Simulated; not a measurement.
# U4Co4, r2SCAN: a self-consistent calculation at fixed positions

Program: an electronic-structure code (development build), plane waves with its own PAW datasets. The cell matches entry 2310270 of the Crystallography Open Database, at 1.011 times its volume per atom.

## Input

Lengths are in Å, energies in eV and positions fractional. Keys for the starting density, mixing and convergence are left out.

```yaml
crystal:
  lattice:
    - [-3.18953617, 3.18953617, 3.18953617]
    - [3.18953617, -3.18953617, 3.18953617]
    - [3.18953617, 3.18953617, -3.18953617]
  atoms:
    - { symbol: U, position: [0.0694, 0.0694, 0.0694] }
    - { symbol: U, position: [0.5, 0.0, 0.4306] }
    - { symbol: U, position: [0.4306, 0.5, 0.0] }
    - { symbol: U, position: [0.0, 0.4306, 0.5] }
    - { symbol: Co, position: [0.588, 0.588, 0.588] }
    - { symbol: Co, position: [0.5, 0.0, 0.912] }
    - { symbol: Co, position: [0.912, 0.5, 0.0] }
    - { symbol: Co, position: [0.0, 0.912, 0.5] }
kpoints:
  mp_grid: { grid: [4, 4, 4], shift: [0.5, 0.5, 0.5] }
magnetization:
  spin_polarized: false
scf:
  occupations: { method: fermi_dirac }
  lower_state_search: standard
hamiltonian:
  pseudopotentials: { kind: paw }
  xc: r2scan
basis:
  ecutwfc: 500
```

## Result

- Free energy: -76923.4024 eV per cell, -9615.4253 eV per atom (its zero depends on the PAW datasets)
- Energy extrapolated to zero smearing: -76923.2539 eV per cell
- Valence electrons: 124
- k-points at the start of the run: 7
- Spin: not polarised

Electrons near each atom are the smooth valence density's integral over a sphere (radii in Å: U 1.40, Co 1.39). The spheres may overlap, only waves up to 11 Å⁻¹ are summed, and the values aren't ionic charges.

| Atom | Electrons |
|---|---|
| U 1 | 11.35 |
| U 2 | 11.35 |
| U 3 | 11.35 |
| U 4 | 11.35 |
| Co 5 | 17.07 |
| Co 6 | 17.07 |
| Co 7 | 17.07 |
| Co 8 | 17.07 |

Long-wave Fourier components of the smooth valence density, as the integral over the cell of the density times exp(-iG·r), in electrons:

| h k l | d, Å | Re | Im |
|---|---|---|---|
| 0 0 1 | 4.511 | 0.00 | 7.83 |
| 0 1 0 | 4.511 | 0.00 | 7.83 |
| 0 1 -1 | 4.511 | 0.00 | -7.83 |
| 1 0 0 | 4.511 | 0.00 | 7.83 |
| 1 0 -1 | 4.511 | 0.00 | 7.83 |
| 1 -1 0 | 4.511 | 0.00 | -7.83 |
| 1 1 -1 | 3.189 | -22.7 | 0.00 |
| 1 -1 1 | 3.189 | -22.7 | 0.00 |
| 1 -1 -1 | 3.189 | -22.7 | 0.00 |
| 0 1 1 | 2.604 | -7.94 | -13.6 |
| 0 1 -2 | 2.604 | -7.94 | -13.6 |
| 0 2 -1 | 2.604 | 7.94 | -13.6 |
| 1 0 1 | 2.604 | -7.94 | -13.6 |
| 1 0 -2 | 2.604 | 7.94 | 13.6 |

This state isn't known to be the ground state. Spin polarisation was switched off, and a magnetic state may lie much lower.
